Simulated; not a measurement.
# Se4CNb2, r2SCAN: a self-consistent calculation at fixed positions

Program: an electronic-structure code (development build), plane waves with its own PAW datasets. The cell is a known structure type with other elements put in, at an estimated volume. It was generated, and needn't be a real material.

## Input

Lengths are in Å, energies in eV and positions fractional. Keys for the starting density, mixing and convergence are left out.

```yaml
crystal:
  lattice:
    - [0.0, 3.47651545, 0.0]
    - [3.96911044, -1.73825823, 5.48766178]
    - [3.03685307, 0.0, -5.48766178]
  atoms:
    - { symbol: Se, position: [0.6353, 0.2706, 0.9746] }
    - { symbol: Se, position: [0.3647, 0.7294, 0.0254] }
    - { symbol: C, position: [0.0, 0.0, 0.0] }
    - { symbol: Se, position: [0.899, 0.798, 0.554] }
    - { symbol: Se, position: [0.101, 0.202, 0.446] }
    - { symbol: Nb, position: [0.2575, 0.515, 0.32] }
    - { symbol: Nb, position: [0.7425, 0.485, 0.68] }
kpoints:
  mp_grid: { grid: [5, 3, 3], shift: [0.0, 0.5, 0.0] }
magnetization:
  spin_polarized: false
scf:
  occupations: { method: fermi_dirac, width: 0.1383 }
  lower_state_search: "off"
hamiltonian:
  pseudopotentials: { kind: paw }
  xc: r2scan
basis:
  ecutwfc: 500
```

## Result

- Free energy: -31291.2542 eV per cell, -4470.1792 eV per atom (its zero depends on the PAW datasets)
- Energy extrapolated to zero smearing: -31291.1634 eV per cell
- Valence electrons: 94
- k-points at the start of the run: 23
- Spin: not polarised

Electrons near each atom are the smooth valence density's integral over a sphere (radii in Å: Se 1.40, C 1.06, Nb 1.40). The spheres may overlap, only waves up to 11 Å⁻¹ are summed, and the values aren't ionic charges.

| Atom | Electrons |
|---|---|
| Se 1 | 15.04 |
| Se 2 | 15.04 |
| C 3 | 3.02 |
| Se 4 | 15.24 |
| Se 5 | 15.24 |
| Nb 6 | 11.42 |
| Nb 7 | 11.42 |

Long-wave Fourier components of the smooth valence density, as its integral over the cell times exp(-iG·r), in electrons:

| h k l | d, Å | Re | Im |
|---|---|---|---|
| 0 1 0 | 6.130 | -13.3 | 0.00 |
| 0 0 1 | 5.677 | -4.47 | 0.00 |
| 0 1 -1 | 5.488 | 3.47 | 0.00 |
| 0 1 1 | 3.490 | -2.88 | 0.00 |
| 0 2 -1 | 3.359 | -0.21 | 0.00 |
| 1 0 0 | 3.345 | 5.01 | 0.00 |
| 1 -1 0 | 3.345 | 5.02 | 0.00 |
| 0 1 -2 | 3.133 | -5.83 | 0.00 |
| 0 2 0 | 3.065 | -23.7 | 0.00 |
| 1 0 -1 | 3.040 | -9.23 | 0.00 |
| 1 -1 1 | 3.040 | -9.23 | 0.00 |
| 0 0 2 | 2.838 | 30.3 | 0.00 |
| 1 0 1 | 2.746 | -44.1 | 0.00 |
| 1 -1 -1 | 2.746 | -44.1 | 0.00 |

This state isn't known to be the ground state.
